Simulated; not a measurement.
# Si2Se2Hf2, PBE: a self-consistent calculation at fixed positions

Program: an electronic-structure code (development build), plane waves with its own PAW datasets. The cell is a known structure type with other elements put in, at an estimated volume. It was generated, and needn't be a real material.

## Input

Lengths are in Å, energies in eV and positions fractional. Keys for the starting density, mixing and convergence are left out.

```yaml
crystal:
  lattice:
    - [3.664399, 0.0, 0.0]
    - [0.0, 3.664399, 0.0]
    - [0.0, 0.0, 8.32818]
  atoms:
    - { symbol: Si, position: [0.0, 0.0, 0.0] }
    - { symbol: Si, position: [0.5, 0.5, 0.0] }
    - { symbol: Se, position: [0.0, 0.5, 0.615] }
    - { symbol: Se, position: [0.5, 0.0, 0.385] }
    - { symbol: Hf, position: [0.0, 0.5, 0.269] }
    - { symbol: Hf, position: [0.5, 0.0, 0.731] }
kpoints:
  mp_grid: { grid: [5, 5, 2], shift: [0.0, 0.0, 0.0] }
magnetization:
  spin_polarized: false
scf:
  occupations: { method: fermi_dirac }
  lower_state_search: "off"
hamiltonian:
  pseudopotentials: { kind: paw }
  xc: pbe
basis:
  ecutwfc: 420
```

## Result

- Free energy: -43658.1618 eV per cell, -7276.3603 eV per atom (its zero depends on the PAW datasets)
- Energy extrapolated to zero smearing: -43658.1281 eV per cell
- Valence electrons: 92
- k-points at the start of the run: 12
- Spin: not polarised

Electrons near each atom are the smooth valence density's integral over a sphere (radii in Å: Si 1.40, Se 1.40, Hf 1.40). The spheres may overlap, only waves up to 11 Å⁻¹ are summed, and the values aren't ionic charges.

| Atom | Electrons |
|---|---|
| Si 1 | 3.43 |
| Si 2 | 3.43 |
| Se 3 | 15.24 |
| Se 4 | 15.24 |
| Hf 5 | 23.94 |
| Hf 6 | 23.94 |

Long-wave Fourier components of the smooth valence density, as its integral over the cell times exp(-iG·r), in electrons:

| h k l | d, Å | Re | Im |
|---|---|---|---|
| 0 0 1 | 8.328 | -21.6 | 0.00 |
| 0 0 2 | 4.164 | -32.7 | 0.00 |
| 0 1 1 | 3.354 | 0.00 | 21.5 |
| 0 1 -1 | 3.354 | 0.00 | -21.5 |
| 1 0 1 | 3.354 | 0.00 | -21.5 |
| 1 0 -1 | 3.354 | 0.00 | 21.5 |
| 0 0 3 | 2.776 | 24.6 | 0.00 |
| 0 1 2 | 2.751 | 0.00 | 12.7 |
| 0 1 -2 | 2.751 | 0.00 | -12.7 |
| 1 0 2 | 2.751 | 0.00 | -12.7 |
| 1 0 -2 | 2.751 | 0.00 | 12.7 |
| 1 1 0 | 2.591 | -49.6 | 0.00 |
| 1 -1 0 | 2.591 | -49.6 | 0.00 |
| 1 1 1 | 2.474 | 18.8 | 0.00 |

This state isn't known to be the ground state.
